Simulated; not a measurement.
# EuBi2Mg2, r2SCAN: a self-consistent calculation at fixed positions

Program: an electronic-structure code (development build), plane waves with its own PAW datasets. The cell matches entry 4326719 of the Crystallography Open Database, at 0.975 times its volume per atom.

## Input

Lengths are in Å, energies in eV and positions fractional. Keys for the starting density, mixing and convergence are left out.

```yaml
crystal:
  lattice:
    - [4.73097, 0.0, 0.0]
    - [-2.365485, 4.097144, 0.0]
    - [0.0, 0.0, 7.769773]
  atoms:
    - { symbol: Eu, position: [0.0, 0.0, 0.0] }
    - { symbol: Bi, position: [0.6667, 0.3333, 0.24992] }
    - { symbol: Bi, position: [0.3333, 0.6667, 0.75008] }
    - { symbol: Mg, position: [0.6667, 0.3333, 0.6276] }
    - { symbol: Mg, position: [0.3333, 0.6667, 0.3724] }
kpoints:
  mp_grid: { grid: [5, 5, 3], shift: [0.0, 0.0, 0.5] }
magnetization:
  spin_polarized: false
scf:
  occupations: { method: fermi_dirac }
  lower_state_search: standard
hamiltonian:
  pseudopotentials: { kind: paw }
  xc: r2scan
basis:
  ecutwfc: 500
```

## Result

- Free energy: -37451.0096 eV per cell, -7490.2019 eV per atom (its zero depends on the PAW datasets)
- Energy extrapolated to zero smearing: -37450.9270 eV per cell
- Valence electrons: 67
- k-points at the start of the run: 24
- Spin: not polarised

Electrons near each atom are the smooth valence density's integral over a sphere (radii in Å: Eu 1.40, Bi 1.40, Mg 1.40). The spheres may overlap, only waves up to 11 Å⁻¹ are summed, and the values aren't ionic charges.

| Atom | Electrons |
|---|---|
| Eu 1 | 14.71 |
| Bi 2 | 13.09 |
| Bi 3 | 13.09 |
| Mg 4 | 8.86 |
| Mg 5 | 8.86 |

Long-wave Fourier components of the smooth valence density, as its integral over the cell times exp(-iG·r), in electrons:

| h k l | d, Å | Re | Im |
|---|---|---|---|
| 0 0 1 | 7.770 | 2.35 | 0.00 |
| 0 1 0 | 4.097 | -6.39 | 0.00 |
| 1 0 0 | 4.097 | -6.39 | 0.00 |
| 1 -1 0 | 4.097 | -6.41 | 0.00 |
| 0 0 2 | 3.885 | -9.06 | 0.00 |
| 1 0 1 | 3.624 | 23.5 | 0.00 |
| 1 0 -1 | 3.624 | 9.37 | 0.00 |
| 0 1 1 | 3.624 | 9.37 | 0.00 |
| 0 1 -1 | 3.624 | 23.5 | 0.00 |
| 1 -1 1 | 3.624 | 9.38 | 0.00 |
| 1 -1 -1 | 3.624 | 23.5 | 0.00 |
| 0 1 2 | 2.819 | 4.86 | 0.00 |
| 0 1 -2 | 2.819 | 28.6 | 0.00 |
| 1 0 2 | 2.819 | 28.6 | 0.00 |

This state isn't known to be the ground state.
